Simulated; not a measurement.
# Ni3Sn, r2SCAN: a self-consistent calculation at fixed positions

Program: an electronic-structure code (development build), plane waves with its own PAW datasets. The cell is a known structure type with other elements put in, then strained and with its atoms displaced. It was generated, and needn't be a real material.

## Input

Lengths are in Å, energies in eV and positions fractional. Keys for the starting density, mixing and convergence are left out.

```yaml
crystal:
  lattice:
    - [3.716629, 0.004307, 0.009302]
    - [0.004307, 3.690642, -0.006743]
    - [0.009302, -0.006743, 3.698385]
  atoms:
    - { symbol: Ni, position: [0.521965, 0.538045, 0.029843] }
    - { symbol: Ni, position: [0.993296, 0.494008, 0.500311] }
    - { symbol: Ni, position: [0.493641, 0.995406, 0.491437] }
    - { symbol: Sn, position: [0.997712, 0.008679, 0.014402] }
kpoints:
  mp_grid: { grid: [5, 5, 5], shift: [0.0, 0.0, 0.0] }
magnetization:
  spin_polarized: true
  magnetic_field: -17.88
scf:
  occupations: { method: fermi_dirac }
hamiltonian:
  pseudopotentials: { kind: paw }
  xc: r2scan
basis:
  ecutwfc: 500
```

## Result

- Free energy: -23574.8627 eV per cell, -5893.7157 eV per atom (its zero depends on the PAW datasets)
- Energy extrapolated to zero smearing: -23574.8197 eV per cell
- Valence electrons: 68
- k-points at the start of the run: 63
- Spin: collinear
- Total spin moment of the cell: about -0.1 μB

Electrons near each atom are the smooth valence density's integral over a sphere (radii in Å: Ni 1.38, Sn 1.40). The spheres may overlap, only waves up to 11 Å⁻¹ are summed, and the values aren't ionic charges. The spin moments are the program's own, from other spheres that don't overlap.

| Atom | Electrons | Spin moment, μB |
|---|---|---|
| Ni 1 | 17.93 | -0.03 |
| Ni 2 | 17.90 | -0.02 |
| Ni 3 | 17.89 | -0.03 |
| Sn 4 | 12.61 | 0.00 |

Long-wave Fourier components of the smooth valence density, as the integral over the cell of the density times exp(-iG·r), in electrons:

| h k l | d, Å | Re | Im |
|---|---|---|---|
| 1 0 0 | 3.717 | -5.23 | 2.23 |
| 0 0 1 | 3.698 | -5.66 | -4.43 |
| 0 1 0 | 3.691 | -4.96 | 2.88 |
| 1 0 1 | 2.628 | -4.90 | 4.22 |
| 1 1 0 | 2.622 | -6.34 | -6.90 |
| 0 1 -1 | 2.617 | -5.49 | 1.76 |
| 1 -1 0 | 2.616 | -5.58 | 1.59 |
| 1 0 -1 | 2.615 | -5.52 | -0.60 |
| 0 1 1 | 2.608 | -4.40 | 3.63 |
| 1 -1 1 | 2.142 | 38.8 | -0.32 |
| 1 1 1 | 2.140 | 37.0 | -4.44 |
| 1 1 -1 | 2.138 | 38.6 | -0.75 |
| 1 -1 -1 | 2.129 | 38.2 | 3.62 |
| 2 0 0 | 1.858 | 33.8 | -0.93 |

This state isn't known to be the ground state.
